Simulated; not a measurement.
# Rh3Ba, a composed functional: a self-consistent calculation at fixed positions

Program: an electronic-structure code (development build), plane waves with its own PAW datasets. The cell is a known structure type with other elements put in, then strained and with its atoms displaced. It was generated, and needn't be a real material.

## Input

Lengths are in Å, energies in eV and positions fractional. Keys for the starting density, mixing and convergence are left out.

```yaml
crystal:
  lattice:
    - [4.278531, -0.055738, -0.023359]
    - [-0.055738, 4.459486, 0.007493]
    - [-0.023359, 0.007493, 4.371437]
  atoms:
    - { symbol: Rh, position: [0.036941, 0.445968, 0.490336] }
    - { symbol: Rh, position: [0.527473, 0.974371, 0.553348] }
    - { symbol: Rh, position: [0.564832, 0.51908, 0.019162] }
    - { symbol: Ba, position: [0.013054, 0.984544, 0.012378] }
kpoints:
  mp_grid: { grid: [3, 3, 3], shift: [0, 0, 0] }
magnetization:
  spin_polarized: false
scf:
  occupations: { method: fermi_dirac }
hamiltonian:
  pseudopotentials: { kind: paw }
  xc:
    exchange: pbe
    correlation: pbe
    exx: { coeff: 0.488, omega: 0.232 }
basis:
  ecutwfc: 420
```

## Result

The hybrid ran on the mesh above. Its free energy and density were then corrected to a 4×4×4 mesh, by adding the change that a PBE run showed between the two meshes.

- Free energy: -25176.6113 eV per cell, -6294.1528 eV per atom (its zero depends on the PAW datasets)
- Valence electrons: 61
- k-points at the start of the run: 14
- Spin: not polarised

Electrons near each atom are the smooth valence density's integral over a sphere (radii in Å: Rh 1.40, Ba 1.40). The spheres may overlap, only waves up to 11 Å⁻¹ are summed, and the values aren't ionic charges.

| Atom | Electrons |
|---|---|
| Rh 1 | 16.01 |
| Rh 2 | 16.07 |
| Rh 3 | 16.06 |
| Ba 4 | 7.55 |

Long-wave Fourier components of the smooth valence density, as its integral over the cell times exp(-iG·r), in electrons:

| h k l | d, Å | Re | Im |
|---|---|---|---|
| 0 1 0 | 4.458 | -7.14 | -0.13 |
| 0 0 1 | 4.371 | -7.15 | 1.59 |
| 1 0 0 | 4.277 | -6.86 | 4.09 |
| 1 -1 0 | 3.127 | -5.54 | 5.88 |
| 0 1 1 | 3.126 | -7.86 | 9.03 |
| 0 1 -1 | 3.116 | -6.61 | -1.61 |
| 1 0 -1 | 3.074 | -6.59 | 8.07 |
| 1 1 0 | 3.048 | -8.80 | -6.53 |
| 1 0 1 | 3.041 | -7.15 | 1.43 |
| 1 -1 -1 | 2.555 | 28.0 | -7.16 |
| 1 -1 1 | 2.531 | 25.8 | -14.4 |
| 1 1 -1 | 2.507 | 28.1 | -0.08 |
| 1 1 1 | 2.494 | 26.5 | -7.11 |
| 0 2 0 | 2.229 | 22.7 | 5.84 |

A later search on this cell and these settings reached a state 15 meV per atom lower, so the state above isn't the ground state.
